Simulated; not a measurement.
# Ga4Ca4N3, PBE: a self-consistent calculation at fixed positions

Program: an electronic-structure code (development build), plane waves with its own PAW datasets. The cell is a crystal's, with a point defect. It was generated, and needn't be a real material.

## Input

Lengths are in Å, energies in eV and positions fractional. Keys for the starting density, mixing and convergence are left out.

```yaml
crystal:
  lattice:
    - [7.05413, -0.150366, 0.050687]
    - [-0.075183, 3.543236, -0.023816]
    - [0.053655, -0.050421, 7.618573]
  atoms:
    - { symbol: Ga, position: [0.993458, 0.489232, 0.086951] }
    - { symbol: Ga, position: [0.502946, 0.5188, 0.08229] }
    - { symbol: Ga, position: [0.248836, 0.993715, 0.915466] }
    - { symbol: Ga, position: [0.746508, 0.996504, 0.916983] }
    - { symbol: Ca, position: [0.999873, 0.502439, 0.647831] }
    - { symbol: Ca, position: [0.502795, 0.490144, 0.651233] }
    - { symbol: Ca, position: [0.251426, 0.013414, 0.347539] }
    - { symbol: Ca, position: [0.760318, 0.008346, 0.339995] }
    - { symbol: "N", position: [0.988699, 0.503303, 0.334006] }
    - { symbol: "N", position: [0.256314, 0.006947, 0.67155] }
    - { symbol: "N", position: [0.747169, 0.997201, 0.673768] }
kpoints:
  mp_grid: { grid: [3, 5, 3], shift: [0.5, 0.5, 0.0] }
magnetization:
  spin_polarized: false
scf:
  occupations: { method: fermi_dirac }
  lower_state_search: "off"
hamiltonian:
  pseudopotentials: { kind: paw }
  xc: pbe
basis:
  ecutwfc: 420
```

## Result

- Free energy: -23558.3974 eV per cell, -2141.6725 eV per atom (its zero depends on the PAW datasets)
- Energy extrapolated to zero smearing: -23558.3831 eV per cell
- Valence electrons: 107
- k-points at the start of the run: 23
- Spin: not polarised

Electrons near each atom are the smooth valence density's integral over a sphere (radii in Å: Ga 1.40, Ca 1.40, N 1.02). The spheres may overlap, only waves up to 11 Å⁻¹ are summed, and the values aren't ionic charges.

| Atom | Electrons |
|---|---|
| Ga 1 | 12.25 |
| Ga 2 | 11.90 |
| Ga 3 | 12.24 |
| Ga 4 | 12.32 |
| Ca 5 | 8.65 |
| Ca 6 | 8.65 |
| Ca 7 | 8.56 |
| Ca 8 | 8.64 |
| N 9 | 4.85 |
| N 10 | 4.84 |
| N 11 | 4.84 |

Long-wave Fourier components of the smooth valence density, as its integral over the cell times exp(-iG·r), in electrons:

| h k l | d, Å | Re | Im |
|---|---|---|---|
| 0 0 1 | 7.617 | 14.6 | 3.85 |
| 1 0 0 | 7.049 | 4.80 | 1.21 |
| 1 0 1 | 5.210 | -2.20 | -4.21 |
| 1 0 -1 | 5.138 | -3.73 | 5.67 |
| 0 0 2 | 3.809 | 4.15 | -4.00 |
| 0 1 0 | 3.541 | 3.92 | -0.07 |
| 2 0 0 | 3.524 | -3.81 | 1.34 |
| 1 0 2 | 3.370 | -1.38 | 3.09 |
| 1 0 -2 | 3.332 | -2.59 | -3.83 |
| 0 1 -1 | 3.227 | -0.72 | -7.61 |
| 1 -1 0 | 3.219 | -3.47 | 0.33 |
| 2 0 1 | 3.216 | 2.83 | -9.98 |
| 0 1 1 | 3.195 | -1.42 | 10.6 |
| 2 0 -1 | 3.182 | -0.61 | 8.29 |

This state isn't known to be the ground state.
